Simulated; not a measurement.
# H8N4Na4, r2SCAN: a self-consistent calculation at fixed positions

Program: an electronic-structure code (development build), plane waves with its own PAW datasets. The cell matches entry 1527862 of the Crystallography Open Database, at 1.042 times its volume per atom.

## Input

Lengths are in Å, energies in eV and positions fractional. Keys for the starting density, mixing and convergence are left out.

```yaml
crystal:
  lattice:
    - [-4.536513, 0.0, 4.086359]
    - [4.536513, 0.0, 4.086359]
    - [0.0, 5.300455, 4.086359]
  atoms:
    - { symbol: H, position: [0.332, 0.412, 0.886] }
    - { symbol: H, position: [0.298, 0.218, 0.114] }
    - { symbol: H, position: [0.588, 0.668, 0.114] }
    - { symbol: H, position: [0.782, 0.702, 0.886] }
    - { symbol: H, position: [0.418, 0.838, 0.614] }
    - { symbol: H, position: [0.452, 0.032, 0.386] }
    - { symbol: H, position: [0.162, 0.582, 0.386] }
    - { symbol: H, position: [0.968, 0.548, 0.614] }
    - { symbol: "N", position: [0.2365, 0.2365, 0.0] }
    - { symbol: "N", position: [0.7635, 0.7635, 0.0] }
    - { symbol: "N", position: [0.5135, 0.0135, 0.5] }
    - { symbol: "N", position: [0.9865, 0.4865, 0.5] }
    - { symbol: Na, position: [0.8548, 0.8548, 0.2904] }
    - { symbol: Na, position: [0.1452, 0.1452, 0.7096] }
    - { symbol: Na, position: [0.8952, 0.3952, 0.2096] }
    - { symbol: Na, position: [0.6048, 0.1048, 0.7904] }
kpoints:
  mp_grid: { grid: [4, 4, 4], shift: [0.0, 0.0, 0.0] }
magnetization:
  spin_polarized: false
scf:
  occupations: { method: fermi_dirac, width: 0.0981 }
  lower_state_search: "off"
hamiltonian:
  pseudopotentials: { kind: paw }
  xc: r2scan
basis:
  ecutwfc: 500
```

## Result

- Free energy: -7626.7239 eV per cell, -476.6702 eV per atom (its zero depends on the PAW datasets)
- Energy extrapolated to zero smearing: -7626.7239 eV per cell
- Valence electrons: 64
- k-points at the start of the run: 18
- Spin: not polarised

Electrons near each atom are the smooth valence density's integral over a sphere (radii in Å: H 0.66, N 1.02, Na 1.40). The spheres may overlap, only waves up to 11 Å⁻¹ are summed, and the values aren't ionic charges.

| Atom | Electrons |
|---|---|
| H 1 | 1.11 |
| H 2 | 1.11 |
| H 3 | 1.11 |
| H 4 | 1.11 |
| H 5 | 1.11 |
| H 6 | 1.11 |
| H 7 | 1.11 |
| H 8 | 1.11 |
| N 9 | 5.39 |
| N 10 | 5.39 |
| N 11 | 5.39 |
| N 12 | 5.39 |
| Na 13 | 8.32 |
| Na 14 | 8.32 |
| Na 15 | 8.32 |
| Na 16 | 8.32 |

Long-wave Fourier components of the smooth valence density, as its integral over the cell times exp(-iG·r), in electrons:

| h k l | d, Å | Re | Im |
|---|---|---|---|
| 0 1 0 | 5.269 | 9.19 | -9.19 |
| 0 1 1 | 5.269 | 9.19 | 9.19 |
| 1 0 0 | 5.269 | 9.19 | 9.19 |
| 1 0 1 | 5.269 | 9.19 | -9.19 |
| 1 -1 1 | 3.446 | 12.4 | 0.00 |
| 1 -1 -1 | 3.446 | 12.4 | 0.00 |
| 1 1 0 | 3.236 | -24.7 | 0.00 |
| 1 1 2 | 3.236 | -24.7 | 0.00 |
| 0 1 2 | 3.054 | -11.8 | 11.8 |
| 0 1 -1 | 3.054 | -11.8 | -11.8 |
| 1 0 2 | 3.054 | -11.8 | -11.8 |
| 1 0 -1 | 3.054 | -11.8 | 11.8 |
| 0 2 1 | 3.036 | 9.79 | 0.00 |
| 2 0 1 | 3.036 | 9.79 | 0.00 |

This state isn't known to be the ground state.
